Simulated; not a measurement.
# Mg2Ti4O10, PBEsol: a self-consistent calculation at fixed positions

Program: an electronic-structure code (development build), plane waves with its own PAW datasets. The cell matches entry 2002319 of the Crystallography Open Database, at 0.985 times its volume per atom.

## Input

Lengths are in Å, energies in eV and positions fractional. Keys for the starting density, mixing and convergence are left out.

```yaml
crystal:
  lattice:
    - [1.8628541, 4.83894384, 0.0]
    - [1.8628541, -4.83894384, 0.0]
    - [0.0, 0.0, -9.93853802]
  atoms:
    - { symbol: Mg, position: [0.1943, 0.8057, 0.75] }
    - { symbol: Mg, position: [0.8057, 0.1943, 0.25] }
    - { symbol: Ti, position: [0.1341, 0.8659, 0.4343] }
    - { symbol: Ti, position: [0.8659, 0.1341, 0.9343] }
    - { symbol: Ti, position: [0.8659, 0.1341, 0.5657] }
    - { symbol: Ti, position: [0.1341, 0.8659, 0.0657] }
    - { symbol: O, position: [0.7775, 0.2225, 0.75] }
    - { symbol: O, position: [0.2225, 0.7775, 0.25] }
    - { symbol: O, position: [0.0458, 0.9542, 0.886] }
    - { symbol: O, position: [0.9542, 0.0458, 0.386] }
    - { symbol: O, position: [0.9542, 0.0458, 0.114] }
    - { symbol: O, position: [0.0458, 0.9542, 0.614] }
    - { symbol: O, position: [0.313, 0.687, 0.9362] }
    - { symbol: O, position: [0.687, 0.313, 0.4362] }
    - { symbol: O, position: [0.687, 0.313, 0.0638] }
    - { symbol: O, position: [0.313, 0.687, 0.5638] }
kpoints:
  mp_grid: { grid: [5, 5, 2], shift: [0.0, 0.0, 0.0] }
magnetization:
  spin_polarized: false
scf:
  occupations: { method: cold, width: 0.0365 }
  lower_state_search: "off"
hamiltonian:
  pseudopotentials: { kind: paw }
  xc: pbesol
basis:
  ecutwfc: 420
```

## Result

- Free energy: -19351.6898 eV per cell, -1209.4806 eV per atom (its zero depends on the PAW datasets)
- Energy extrapolated to zero smearing: -19351.6898 eV per cell
- Valence electrons: 128
- k-points at the start of the run: 18
- Spin: not polarised

Electrons near each atom are the smooth valence density's integral over a sphere (radii in Å: Mg 1.40, Ti 1.40, O 0.95). The spheres may overlap, only waves up to 11 Å⁻¹ are summed, and the values aren't ionic charges.

| Atom | Electrons |
|---|---|
| Mg 1 | 9.88 |
| Mg 2 | 9.88 |
| Ti 3 | 12.10 |
| Ti 4 | 12.10 |
| Ti 5 | 12.10 |
| Ti 6 | 12.10 |
| O 7 | 5.75 |
| O 8 | 5.75 |
| O 9 | 5.76 |
| O 10 | 5.76 |
| O 11 | 5.76 |
| O 12 | 5.76 |
| O 13 | 5.77 |
| O 14 | 5.77 |
| O 15 | 5.77 |
| O 16 | 5.77 |

Long-wave Fourier components of the smooth valence density, as its integral over the cell times exp(-iG·r), in electrons:

| h k l | d, Å | Re | Im |
|---|---|---|---|
| 0 0 2 | 4.969 | 16.1 | 0.00 |
| 1 -1 0 | 4.839 | -24.3 | 0.00 |
| 1 -1 1 | 4.351 | -5.71 | 0.00 |
| 1 -1 -1 | 4.351 | 5.71 | 0.00 |
| 0 1 0 | 3.477 | 39.1 | 0.00 |
| 1 0 0 | 3.477 | 39.1 | 0.00 |
| 1 -1 2 | 3.467 | 11.1 | 0.00 |
| 1 -1 -2 | 3.467 | 11.1 | 0.00 |
| 0 1 1 | 3.282 | -5.68 | 0.00 |
| 0 1 -1 | 3.282 | 5.68 | 0.00 |
| 1 0 1 | 3.282 | 5.68 | 0.00 |
| 1 0 -1 | 3.282 | -5.68 | 0.00 |
| 0 1 2 | 2.849 | 3.77 | 0.00 |
| 0 1 -2 | 2.849 | 3.77 | 0.00 |

This state isn't known to be the ground state.
